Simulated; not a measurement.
# YbTe, HSE06: a self-consistent calculation at fixed positions

Program: an electronic-structure code (development build), plane waves with its own PAW datasets. The cell matches entry 9008775 of the Crystallography Open Database, at 1.017 times its volume per atom.

## Input

Lengths are in Å, energies in eV and positions fractional. Keys for the starting density, mixing and convergence are left out.

```yaml
crystal:
  lattice:
    - [0.0, 3.19428446, 3.19428446]
    - [3.19428446, 0.0, 3.19428446]
    - [3.19428446, 3.19428446, 0.0]
  atoms:
    - { symbol: Yb, position: [0.0, 0.0, 0.0], spin: 1.0 }
    - { symbol: Te, position: [0.5, 0.5, 0.5] }
kpoints:
  mp_grid: { grid: [3, 3, 3], shift: [0, 0, 0] }
magnetization:
  spin_polarized: true
scf:
  occupations: { method: fermi_dirac }
hamiltonian:
  pseudopotentials: { kind: paw }
  xc: hse06
basis:
  ecutwfc: 420
```

## Result

The hybrid ran on the mesh above. Its free energy and density were then corrected to a 5×5×5 mesh, by adding the change that a PBE run showed between the two meshes.

- Free energy: -20781.8019 eV per cell, -10390.9010 eV per atom (its zero depends on the PAW datasets)
- Valence electrons: 40
- k-points at the start of the run: 4
- Spin: collinear, with every site's spin moment under 0.01 μB

Electrons near each atom are the smooth valence density's integral over a sphere (radii in Å: Yb 1.40, Te 1.40). The spheres may overlap, only waves up to 11 Å⁻¹ are summed, and the values aren't ionic charges.

| Atom | Electrons |
|---|---|
| Yb 1 | 22.06 |
| Te 2 | 14.28 |

Long-wave Fourier components of the smooth valence density, as its integral over the cell times exp(-iG·r), in electrons:

| h k l | d, Å | Re | Im |
|---|---|---|---|
| 0 0 1 | 3.688 | 7.24 | 0.00 |
| 0 1 0 | 3.688 | 7.24 | 0.00 |
| 1 0 0 | 3.688 | 7.24 | 0.00 |
| 1 1 1 | 3.688 | 7.24 | 0.00 |
| 0 1 1 | 3.194 | 27.1 | 0.00 |
| 1 0 1 | 3.194 | 27.1 | 0.00 |
| 1 1 0 | 3.194 | 27.1 | 0.00 |
| 1 2 1 | 2.259 | 20.5 | 0.00 |
| 2 1 1 | 2.259 | 20.5 | 0.00 |
| 0 1 -1 | 2.259 | 20.5 | 0.00 |
| 1 0 -1 | 2.259 | 20.5 | 0.00 |
| 1 1 2 | 2.259 | 20.5 | 0.00 |
| 1 -1 0 | 2.259 | 20.5 | 0.00 |
| 1 1 -1 | 1.926 | 5.99 | 0.00 |

This state isn't known to be the ground state.
